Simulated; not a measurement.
# Nb2S2, a composed functional: a self-consistent calculation at fixed positions

Program: an electronic-structure code (development build), plane waves with its own PAW datasets. The cell is strained, with displaced atoms. It was generated, and needn't be a real material.

## Input

Lengths are in Å, energies in eV and positions fractional. Keys for the starting density, mixing and convergence are left out.

```yaml
crystal:
  lattice:
    - [1.767633, 2.827509, -0.057003]
    - [-1.647697, 2.758264, 0.019313]
    - [-0.148495, -0.04234, 6.363743]
  atoms:
    - { symbol: Nb, position: [0.001976, 0.029374, 0.986439] }
    - { symbol: Nb, position: [0.972005, 0.982953, 0.519779] }
    - { symbol: S, position: [0.410289, 0.234117, 0.263623] }
    - { symbol: S, position: [0.609015, 0.742006, 0.73917] }
kpoints:
  mp_grid: { grid: [6, 6, 3], shift: [0.0, 0.5, 0.5] }
magnetization:
  spin_polarized: false
scf:
  occupations: { method: fermi_dirac }
  lower_state_search: "off"
hamiltonian:
  pseudopotentials: { kind: paw }
  xc: { exchange: rpw86, correlation: lyp }
basis:
  ecutwfc: 420
```

## Result

- Free energy: -11016.4460 eV per cell, -2754.1115 eV per atom (its zero depends on the PAW datasets)
- Energy extrapolated to zero smearing: -11016.4068 eV per cell
- Valence electrons: 38
- k-points at the start of the run: 54
- Spin: not polarised

Electrons near each atom are the smooth valence density's integral over a sphere (radii in Å: Nb 1.40, S 1.32). The spheres may overlap, only waves up to 11 Å⁻¹ are summed, and the values aren't ionic charges.

| Atom | Electrons |
|---|---|
| Nb 1 | 11.58 |
| Nb 2 | 11.91 |
| S 3 | 5.83 |
| S 4 | 6.13 |

Long-wave Fourier components of the smooth valence density, as the integral over the cell of the density times exp(-iG·r), in electrons:

| h k l | d, Å | Re | Im |
|---|---|---|---|
| 0 0 1 | 6.359 | -0.73 | 2.33 |
| 0 0 2 | 3.179 | 8.43 | -0.45 |
| 1 0 0 | 2.965 | 9.14 | 1.39 |
| 0 1 0 | 2.858 | 12.9 | -0.50 |
| 1 1 0 | 2.791 | 9.29 | 0.51 |
| 1 0 -1 | 2.736 | 3.11 | -2.66 |
| 1 0 1 | 2.642 | -2.19 | 0.29 |
| 0 1 1 | 2.639 | -4.27 | -0.74 |
| 0 1 -1 | 2.576 | 3.88 | -2.53 |
| 1 1 -1 | 2.567 | -2.70 | -3.92 |
| 1 1 1 | 2.544 | 3.25 | -1.48 |
| 1 0 -2 | 2.220 | 10.5 | 0.98 |
| 0 1 2 | 2.160 | 8.91 | -0.68 |
| 1 0 2 | 2.121 | 10.2 | 0.18 |

This state isn't known to be the ground state.
